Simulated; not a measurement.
# F6KRb2Bi, r2SCAN: a self-consistent calculation at fixed positions

Program: an electronic-structure code (development build), plane waves with its own PAW datasets. The cell is a known structure type with other elements put in, at an estimated volume, with no exact symmetry. It was generated, and needn't be a real material.

## Input

Lengths are in Å, energies in eV and positions fractional. Keys for the starting density, mixing and convergence are left out.

```yaml
crystal:
  lattice:
    - [-0.11504744, 4.86008192, 4.8224188]
    - [4.76155545, -0.05304762, 4.76041898]
    - [4.74939965, 4.78592629, -0.04089181]
  atoms:
    - { symbol: F, position: [0.764108, 0.217849, 0.25974] }
    - { symbol: F, position: [0.27318, 0.749022, 0.225774] }
    - { symbol: F, position: [0.246459, 0.733682, 0.769769] }
    - { symbol: F, position: [0.772243, 0.27196, 0.735261] }
    - { symbol: F, position: [0.221905, 0.241828, 0.769459] }
    - { symbol: F, position: [0.766125, 0.771517, 0.233851] }
    - { symbol: K, position: [0.471572, 0.517892, 0.470634] }
    - { symbol: Rb, position: [0.271195, 0.247837, 0.243982] }
    - { symbol: Rb, position: [0.75802, 0.748124, 0.724524] }
    - { symbol: Bi, position: [0.997842, 0.981903, 0.019262] }
kpoints:
  mp_grid: { grid: [3, 3, 3], shift: [0.0, 0.0, 0.0] }
magnetization:
  spin_polarized: false
scf:
  occupations: { method: fermi_dirac, width: 0.0931 }
  lower_state_search: "off"
hamiltonian:
  pseudopotentials: { kind: paw }
  xc: r2scan
basis:
  ecutwfc: 500
```

## Result

- Free energy: -25377.8034 eV per cell, -2537.7803 eV per atom (its zero depends on the PAW datasets)
- Energy extrapolated to zero smearing: -25377.8034 eV per cell
- Valence electrons: 84
- k-points at the start of the run: 14
- Spin: not polarised

Electrons near each atom are the smooth valence density's integral over a sphere (radii in Å: F 0.96, K 1.40, Rb 1.40, Bi 1.40). The spheres may overlap, only waves up to 11 Å⁻¹ are summed, and the values aren't ionic charges.

| Atom | Electrons |
|---|---|
| F 1 | 6.70 |
| F 2 | 6.72 |
| F 3 | 6.69 |
| F 4 | 6.66 |
| F 5 | 6.69 |
| F 6 | 6.73 |
| K 7 | 7.99 |
| Rb 8 | 7.42 |
| Rb 9 | 7.42 |
| Bi 10 | 12.52 |

Long-wave Fourier components of the smooth valence density, as its integral over the cell times exp(-iG·r), in electrons:

| h k l | d, Å | Re | Im |
|---|---|---|---|
| 1 0 0 | 5.668 | 6.57 | -1.06 |
| 0 1 0 | 5.571 | 5.31 | 2.16 |
| 0 0 1 | 5.553 | 5.93 | -2.67 |
| 1 1 1 | 5.490 | 9.25 | -1.80 |
| 1 0 1 | 4.848 | 17.9 | 0.13 |
| 1 1 0 | 4.811 | 18.4 | 1.70 |
| 0 1 1 | 4.811 | 18.4 | -1.71 |
| 1 -1 0 | 3.461 | 12.4 | 3.77 |
| 1 0 -1 | 3.439 | 12.2 | -5.13 |
| 2 1 1 | 3.422 | 12.4 | 4.17 |
| 0 1 -1 | 3.408 | 11.8 | 5.04 |
| 1 1 2 | 3.371 | 11.4 | 2.55 |
| 1 2 1 | 3.366 | 12.1 | -1.10 |
| 2 0 1 | 2.950 | 6.98 | -3.39 |

This state isn't known to be the ground state.
